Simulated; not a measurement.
# SrSc, r2SCAN: a self-consistent calculation at fixed positions

Program: an electronic-structure code (development build), plane waves with its own PAW datasets. The cell is a known structure type with other elements put in, at an estimated volume. It was generated, and needn't be a real material.

## Input

Lengths are in Å, energies in eV and positions fractional. Keys for the starting density, mixing and convergence are left out.

```yaml
crystal:
  lattice:
    - [0.0, 2.979123, 2.979123]
    - [2.979123, 0.0, 2.979123]
    - [2.979123, 2.979123, 0.0]
  atoms:
    - { symbol: Sr, position: [0.0, 0.0, 0.0] }
    - { symbol: Sc, position: [0.5, 0.5, 0.5] }
kpoints:
  mp_grid: { grid: [5, 5, 5], shift: [0.0, 0.0, 0.0] }
magnetization:
  spin_polarized: false
scf:
  occupations: { method: fermi_dirac, width: 0.013 }
  lower_state_search: "off"
hamiltonian:
  pseudopotentials: { kind: paw }
  xc: r2scan
basis:
  ecutwfc: 500
```

## Result

- Free energy: -5693.0061 eV per cell, -2846.5031 eV per atom (its zero depends on the PAW datasets)
- Energy extrapolated to zero smearing: -5693.0031 eV per cell
- Valence electrons: 21
- k-points at the start of the run: 10
- Spin: not polarised

Electrons near each atom are the smooth valence density's integral over a sphere (radii in Å: Sr 1.40, Sc 1.40). The spheres may overlap, only waves up to 11 Å⁻¹ are summed, and the values aren't ionic charges.

| Atom | Electrons |
|---|---|
| Sr 1 | 8.30 |
| Sc 2 | 9.56 |

Long-wave Fourier components of the smooth valence density, as its integral over the cell times exp(-iG·r), in electrons:

| h k l | d, Å | Re | Im |
|---|---|---|---|
| 0 0 1 | 3.440 | -1.63 | 0.00 |
| 0 1 0 | 3.440 | -1.63 | 0.00 |
| 1 0 0 | 3.440 | -1.63 | 0.00 |
| 1 1 1 | 3.440 | -1.63 | 0.00 |
| 0 1 1 | 2.979 | 10.6 | 0.00 |
| 1 0 1 | 2.979 | 10.6 | 0.00 |
| 1 1 0 | 2.979 | 10.6 | 0.00 |
| 0 1 -1 | 2.107 | 7.13 | 0.00 |
| 1 0 -1 | 2.107 | 7.13 | 0.00 |
| 1 1 2 | 2.107 | 7.13 | 0.00 |
| 1 2 1 | 2.107 | 7.13 | 0.00 |
| 1 -1 0 | 2.107 | 7.13 | 0.00 |
| 2 1 1 | 2.107 | 7.13 | 0.00 |
| 0 1 2 | 1.796 | -1.80 | 0.00 |

This state isn't known to be the ground state.
